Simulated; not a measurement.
# GaMn3C, a composed functional: a self-consistent calculation at fixed positions

Program: an electronic-structure code (development build), plane waves with its own PAW datasets. The cell matches entry 1008110 of the Crystallography Open Database, at 0.999 times its volume per atom.

## Input

Lengths are in Å, energies in eV and positions fractional. Keys for the starting density, mixing and convergence are left out.

```yaml
crystal:
  lattice:
    - [3.894734, 0.0, 0.0]
    - [0.0, 3.894734, 0.0]
    - [0.0, 0.0, 3.894734]
  atoms:
    - { symbol: Ga, position: [0.0, 0.0, 0.0] }
    - { symbol: Mn, position: [0.0, 0.5, 0.5], spin: 4.5 }
    - { symbol: Mn, position: [0.5, 0.0, 0.5], spin: 4.5 }
    - { symbol: Mn, position: [0.5, 0.5, 0.0], spin: 4.5 }
    - { symbol: C, position: [0.5, 0.5, 0.5] }
kpoints:
  mp_grid: { grid: [5, 5, 5], shift: [0, 0, 0] }
magnetization:
  spin_polarized: true
scf:
  occupations: { method: fermi_dirac }
hamiltonian:
  pseudopotentials: { kind: paw }
  xc: { exchange: pbe, correlation: pbe, exx: { coeff: 0.316 } }
basis:
  ecutwfc: 420
```

## Result

- Free energy: -15728.6230 eV per cell, -3145.7246 eV per atom (its zero depends on the PAW datasets)
- Energy extrapolated to zero smearing: -15728.6171 eV per cell
- Valence electrons: 62
- k-points at the start of the run: 10
- Spin: collinear
- Total spin moment of the cell: about 10.2 μB

Electrons near each atom are the smooth valence density's integral over a sphere (radii in Å: Ga 1.40, Mn 1.40, C 1.06). The spheres may overlap, only waves up to 11 Å⁻¹ are summed, and the values aren't ionic charges. The spin moments are the program's own, from other spheres that don't overlap.

| Atom | Electrons | Spin moment, μB |
|---|---|---|
| Ga 1 | 12.26 | -0.30 |
| Mn 2 | 14.96 | 3.20 |
| Mn 3 | 14.96 | 3.20 |
| Mn 4 | 14.96 | 3.20 |
| C 5 | 4.33 | -0.27 |

Long-wave Fourier components of the smooth valence density, as its integral over the cell times exp(-iG·r), in electrons:

| h k l | d, Å | Re | Im |
|---|---|---|---|
| 0 0 1 | 3.895 | -4.56 | 0.00 |
| 0 1 0 | 3.895 | -4.56 | 0.00 |
| 1 0 0 | 3.895 | -4.56 | 0.00 |
| 0 1 1 | 2.754 | 1.04 | 0.00 |
| 0 1 -1 | 2.754 | 1.04 | 0.00 |
| 1 0 1 | 2.754 | 1.04 | 0.00 |
| 1 0 -1 | 2.754 | 1.04 | 0.00 |
| 1 1 0 | 2.754 | 1.04 | 0.00 |
| 1 -1 0 | 2.754 | 1.04 | 0.00 |
| 1 1 1 | 2.249 | 31.1 | 0.00 |
| 1 1 -1 | 2.249 | 31.1 | 0.00 |
| 1 -1 1 | 2.249 | 31.1 | 0.00 |
| 1 -1 -1 | 2.249 | 31.1 | 0.00 |
| 0 0 2 | 1.947 | 29.8 | 0.00 |

This state isn't known to be the ground state.
